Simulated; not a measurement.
# La2Na2As2, r2SCAN: a self-consistent calculation at fixed positions

Program: an electronic-structure code (development build), plane waves with its own PAW datasets. The cell is a known structure type with other elements put in, then strained and with its atoms displaced. It was generated, and needn't be a real material.

## Input

Lengths are in Å, energies in eV and positions fractional. Keys for the starting density, mixing and convergence are left out.

```yaml
crystal:
  lattice:
    - [4.400352, 0.047748, -0.115923]
    - [-2.158825, 3.699794, -0.003322]
    - [-0.271539, -0.165758, 10.374699]
  atoms:
    - { symbol: La, position: [0.917878, 0.940642, 0.001118] }
    - { symbol: La, position: [0.996511, 0.993419, 0.524791] }
    - { symbol: Na, position: [0.33843, 0.69055, 0.761073] }
    - { symbol: Na, position: [0.620712, 0.299485, 0.245387] }
    - { symbol: As, position: [0.368551, 0.674653, 0.256222] }
    - { symbol: As, position: [0.693086, 0.334193, 0.739028] }
kpoints:
  mp_grid: { grid: [5, 5, 2], shift: [0.0, 0.5, 0.5] }
magnetization:
  spin_polarized: false
scf:
  occupations: { method: fermi_dirac }
  lower_state_search: "off"
hamiltonian:
  pseudopotentials: { kind: paw }
  xc: r2scan
basis:
  ecutwfc: 500
```

## Result

- Free energy: -25237.9914 eV per cell, -4206.3319 eV per atom (its zero depends on the PAW datasets)
- Energy extrapolated to zero smearing: -25237.9210 eV per cell
- Valence electrons: 70
- k-points at the start of the run: 25
- Spin: not polarised

Electrons near each atom are the smooth valence density's integral over a sphere (radii in Å: La 1.40, Na 1.40, As 1.40). The spheres may overlap, only waves up to 11 Å⁻¹ are summed, and the values aren't ionic charges.

| Atom | Electrons |
|---|---|
| La 1 | 8.07 |
| La 2 | 8.06 |
| Na 3 | 8.71 |
| Na 4 | 8.74 |
| As 5 | 14.08 |
| As 6 | 14.14 |

Long-wave Fourier components of the smooth valence density, as its integral over the cell times exp(-iG·r), in electrons:

| h k l | d, Å | Re | Im |
|---|---|---|---|
| 0 0 1 | 10.360 | -0.58 | 1.39 |
| 0 0 2 | 5.180 | -27.4 | -2.55 |
| 1 0 0 | 3.819 | -10.8 | 4.01 |
| 1 -1 0 | 3.751 | -7.99 | 1.84 |
| 0 1 0 | 3.722 | -5.56 | 2.32 |
| 1 0 -1 | 3.657 | 7.60 | -4.21 |
| 1 -1 -1 | 3.559 | -6.98 | 4.86 |
| 0 1 -1 | 3.538 | -6.28 | 2.37 |
| 1 0 1 | 3.514 | -8.32 | 7.52 |
| 1 -1 1 | 3.495 | 7.36 | -2.45 |
| 0 1 1 | 3.468 | 6.26 | 1.87 |
| 0 0 3 | 3.453 | 2.14 | 2.43 |
| 1 0 -2 | 3.168 | 23.9 | 2.80 |
| 1 -1 -2 | 3.080 | 27.8 | 0.60 |

This state isn't known to be the ground state.
